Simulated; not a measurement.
# Y2Pd4Sb2, PBE with spin-orbit coupling: a self-consistent calculation at fixed positions

Program: an electronic-structure code (development build), plane waves with its own PAW datasets. The cell is a known structure type with other elements put in, at an estimated volume. It was generated, and needn't be a real material.

## Input

Lengths are in Å, energies in eV and positions fractional. Keys for the starting density, mixing and convergence are left out.

```yaml
crystal:
  lattice:
    - [3.440209, 3.440209, 6.880418]
    - [-3.440209, 3.440209, 0.0]
    - [3.440209, 3.440209, 0.0]
  atoms:
    - { symbol: "Y", position: [0.0, 0.5, 0.5] }
    - { symbol: "Y", position: [0.5, 0.0, 0.5] }
    - { symbol: Pd, position: [0.25, 0.0, 0.25], spin: 1, spin_axis: [0.70711, 0.70711, 0.0] }
    - { symbol: Pd, position: [0.75, 0.5, 0.25], spin: 1, spin_axis: [0.70711, 0.70711, 0.0] }
    - { symbol: Pd, position: [0.25, 0.5, 0.75], spin: 1, spin_axis: [0.70711, 0.70711, 0.0] }
    - { symbol: Pd, position: [0.75, 0.0, 0.75], spin: 1, spin_axis: [0.70711, 0.70711, 0.0] }
    - { symbol: Sb, position: [0.0, 0.0, 0.0] }
    - { symbol: Sb, position: [0.5, 0.5, 0.0] }
kpoints:
  mp_grid: { grid: [3, 4, 5], shift: [0.0, 0.5, 0.5] }
magnetization:
  noncollinear: true
  spin_orbit: true
scf:
  occupations: { method: gaussian, width: 0.207 }
hamiltonian:
  pseudopotentials: { kind: paw_fr }
  xc: pbe
basis:
  ecutwfc: 420
```

## Result

- Free energy: -48579.0336 eV per cell, -6072.3792 eV per atom (its zero depends on the PAW datasets)
- Energy extrapolated to zero smearing: -48579.0086 eV per cell
- Valence electrons: 124
- k-points at the start of the run: 16
- Spin: spinor wavefunctions, with every site's spin moment under 0.01 μB

Electrons near each atom are the smooth valence density's integral over a sphere (radii in Å: Y 1.40, Pd 1.40, Sb 1.40). The spheres may overlap, only waves up to 11 Å⁻¹ are summed, and the values aren't ionic charges.

| Atom | Electrons |
|---|---|
| Y 1 | 8.89 |
| Y 2 | 8.89 |
| Pd 3 | 17.27 |
| Pd 4 | 17.27 |
| Pd 5 | 17.27 |
| Pd 6 | 17.27 |
| Sb 7 | 13.08 |
| Sb 8 | 13.08 |

Long-wave Fourier components of the smooth valence density, as its integral over the cell times exp(-iG·r), in electrons:

| h k l | d, Å | Re | Im |
|---|---|---|---|
| 2 0 1 | 3.972 | 7.84 | 0.00 |
| 0 0 1 | 3.972 | 7.86 | 0.00 |
| 1 1 0 | 3.972 | 7.85 | 0.00 |
| 1 -1 0 | 3.972 | 7.85 | 0.00 |
| 1 1 1 | 3.440 | -19.8 | 0.00 |
| 1 -1 1 | 3.440 | -19.8 | 0.00 |
| 2 0 0 | 3.440 | -19.8 | 0.00 |
| 0 2 0 | 2.433 | 60.7 | 0.00 |
| 1 1 -1 | 2.433 | 60.7 | 0.00 |
| 2 0 2 | 2.433 | 60.7 | 0.00 |
| 3 1 1 | 2.433 | 60.7 | 0.00 |
| 3 -1 1 | 2.433 | 60.7 | 0.00 |
| 1 -1 -1 | 2.433 | 60.7 | 0.00 |
| 1 -1 2 | 2.075 | 6.12 | 0.00 |

This state isn't known to be the ground state.
